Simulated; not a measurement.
# Nd4P4, r2SCAN: a self-consistent calculation at fixed positions

Program: an electronic-structure code (development build), plane waves with its own PAW datasets. The cell is strained, with displaced atoms. It was generated, and needn't be a real material.

## Input

Lengths are in Å, energies in eV and positions fractional. Keys for the starting density, mixing and convergence are left out.

```yaml
crystal:
  lattice:
    - [-2.863424, 2.848843, 5.711083]
    - [2.842896, -2.849833, 5.701315]
    - [2.849051, 2.845229, -0.005379]
  atoms:
    - { symbol: Nd, position: [0.997944, 0.018933, 0.016717], spin: 3.0 }
    - { symbol: Nd, position: [0.992942, 0.489912, 0.48951], spin: -3.0 }
    - { symbol: Nd, position: [0.526445, 0.029752, 0.469816], spin: 3.0 }
    - { symbol: Nd, position: [0.4873, 0.528597, 0.933884], spin: -3.0 }
    - { symbol: P, position: [0.262849, 0.263481, 0.07588] }
    - { symbol: P, position: [0.256655, 0.734982, 0.465516] }
    - { symbol: P, position: [0.763161, 0.250025, 0.491666] }
    - { symbol: P, position: [0.757417, 0.740015, 0.017814] }
kpoints:
  mp_grid: { grid: [3, 3, 5], shift: [0.5, 0.5, 0.5] }
magnetization:
  spin_polarized: true
scf:
  occupations: { method: fermi_dirac }
hamiltonian:
  pseudopotentials: { kind: paw }
  xc: r2scan
basis:
  ecutwfc: 500
```

## Result

- Free energy: -32429.9079 eV per cell, -4053.7385 eV per atom (its zero depends on the PAW datasets)
- Energy extrapolated to zero smearing: -32429.8999 eV per cell
- Valence electrons: 76
- k-points at the start of the run: 23
- Spin: collinear
- Total spin moment of the cell: about 0.0 μB

Electrons near each atom are the smooth valence density's integral over a sphere (radii in Å: Nd 1.40, P 1.39). The spheres may overlap, only waves up to 11 Å⁻¹ are summed, and the values aren't ionic charges. The spin moments are the program's own, from other spheres that don't overlap.

| Atom | Electrons | Spin moment, μB |
|---|---|---|
| Nd 1 | 11.55 | 3.02 |
| Nd 2 | 11.65 | -2.99 |
| Nd 3 | 11.62 | 2.96 |
| Nd 4 | 11.63 | -2.98 |
| P 5 | 4.78 | -0.01 |
| P 6 | 4.71 | 0.00 |
| P 7 | 4.87 | -0.01 |
| P 8 | 4.71 | 0.00 |

Long-wave Fourier components of the smooth valence density, as the integral over the cell of the density times exp(-iG·r), in electrons:

| h k l | d, Å | Re | Im |
|---|---|---|---|
| 1 0 0 | 6.594 | 0.21 | 1.64 |
| 0 1 0 | 6.579 | -1.11 | -2.16 |
| 1 1 0 | 5.706 | 0.64 | 0.83 |
| 1 -1 0 | 4.032 | -0.38 | 3.79 |
| 0 0 1 | 4.027 | -0.94 | -2.22 |
| 2 1 0 | 3.444 | -0.03 | -5.61 |
| 1 0 -1 | 3.440 | 0.96 | 1.03 |
| 1 2 0 | 3.437 | 1.32 | 5.56 |
| 0 1 -1 | 3.435 | 2.23 | 7.18 |
| 0 1 1 | 3.434 | -0.66 | -2.02 |
| 1 0 1 | 3.432 | -0.53 | -4.73 |
| 2 0 0 | 3.297 | 19.7 | 0.80 |
| 1 1 -1 | 3.294 | 18.3 | -7.46 |
| 0 2 0 | 3.289 | 18.9 | -6.42 |

This state isn't known to be the ground state. An open f shell has many self-consistent states, and a run often ends in a higher one.
